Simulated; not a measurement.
# BiRuCs2Br6, r2SCAN0: a self-consistent calculation at fixed positions

Program: an electronic-structure code (development build), plane waves with its own PAW datasets. The cell is a known structure type with other elements put in, then strained and with its atoms displaced. It was generated, and needn't be a real material.

## Input

Lengths are in Å, energies in eV and positions fractional. Keys for the starting density, mixing and convergence are left out.

```yaml
crystal:
  lattice:
    - [-0.100942, 5.540187, 5.62798]
    - [5.379913, -0.013822, 5.54086]
    - [5.387835, 5.460989, -0.021744]
  atoms:
    - { symbol: Bi, position: [0.951135, 0.048372, 0.019506] }
    - { symbol: Ru, position: [0.467344, 0.522472, 0.560143] }
    - { symbol: Cs, position: [0.243983, 0.215336, 0.271133] }
    - { symbol: Cs, position: [0.744455, 0.744821, 0.753692] }
    - { symbol: Br, position: [0.299297, 0.738332, 0.24979] }
    - { symbol: Br, position: [0.215596, 0.745711, 0.755445] }
    - { symbol: Br, position: [0.751575, 0.285082, 0.726784] }
    - { symbol: Br, position: [0.768184, 0.228404, 0.216197] }
    - { symbol: Br, position: [0.258458, 0.244574, 0.741605] }
    - { symbol: Br, position: [0.762712, 0.768807, 0.233911] }
kpoints:
  mp_grid: { grid: [2, 2, 2], shift: [0, 0, 0] }
magnetization:
  spin_polarized: false
scf:
  occupations: { method: methfessel_paxton, width: 0.1837 }
hamiltonian:
  pseudopotentials: { kind: paw }
  xc: r2scan0
basis:
  ecutwfc: 500
```

## Result

The hybrid ran on the mesh above. Its free energy and density were then corrected to a 3×3×3 mesh, by adding the change that an r2SCAN run showed between the two meshes.

- Free energy: -46429.1802 eV per cell, -4642.9180 eV per atom (its zero depends on the PAW datasets)
- Valence electrons: 91
- k-points at the start of the run: 8
- Spin: not polarised

Electrons near each atom are the smooth valence density's integral over a sphere (radii in Å: Bi 1.40, Ru 1.40, Cs 1.40, Br 1.40). The spheres may overlap, only waves up to 11 Å⁻¹ are summed, and the values aren't ionic charges.

| Atom | Electrons |
|---|---|
| Bi 1 | 13.26 |
| Ru 2 | 14.99 |
| Cs 3 | 6.67 |
| Cs 4 | 6.67 |
| Br 5 | 6.11 |
| Br 6 | 6.29 |
| Br 7 | 6.20 |
| Br 8 | 6.73 |
| Br 9 | 6.12 |
| Br 10 | 6.15 |

Long-wave Fourier components of the smooth valence density, as its integral over the cell times exp(-iG·r), in electrons:

| h k l | d, Å | Re | Im |
|---|---|---|---|
| 1 0 0 | 6.467 | -1.51 | 0.90 |
| 0 0 1 | 6.344 | -0.54 | 4.01 |
| 0 1 0 | 6.333 | -0.98 | -1.16 |
| 1 1 1 | 6.309 | -1.49 | 3.08 |
| 1 1 0 | 5.594 | 23.8 | -1.01 |
| 1 0 1 | 5.507 | 23.7 | 2.93 |
| 0 1 1 | 5.433 | 21.6 | -13.6 |
| 2 1 1 | 3.947 | 22.2 | 7.39 |
| 1 0 -1 | 3.936 | 19.6 | 11.2 |
| 0 1 -1 | 3.902 | 21.6 | 4.92 |
| 1 -1 0 | 3.900 | 20.2 | 9.59 |
| 1 2 1 | 3.860 | 19.9 | -11.1 |
| 1 1 2 | 3.835 | 19.4 | -11.1 |
| 2 1 0 | 3.394 | -2.40 | 0.51 |

This state isn't known to be the ground state.
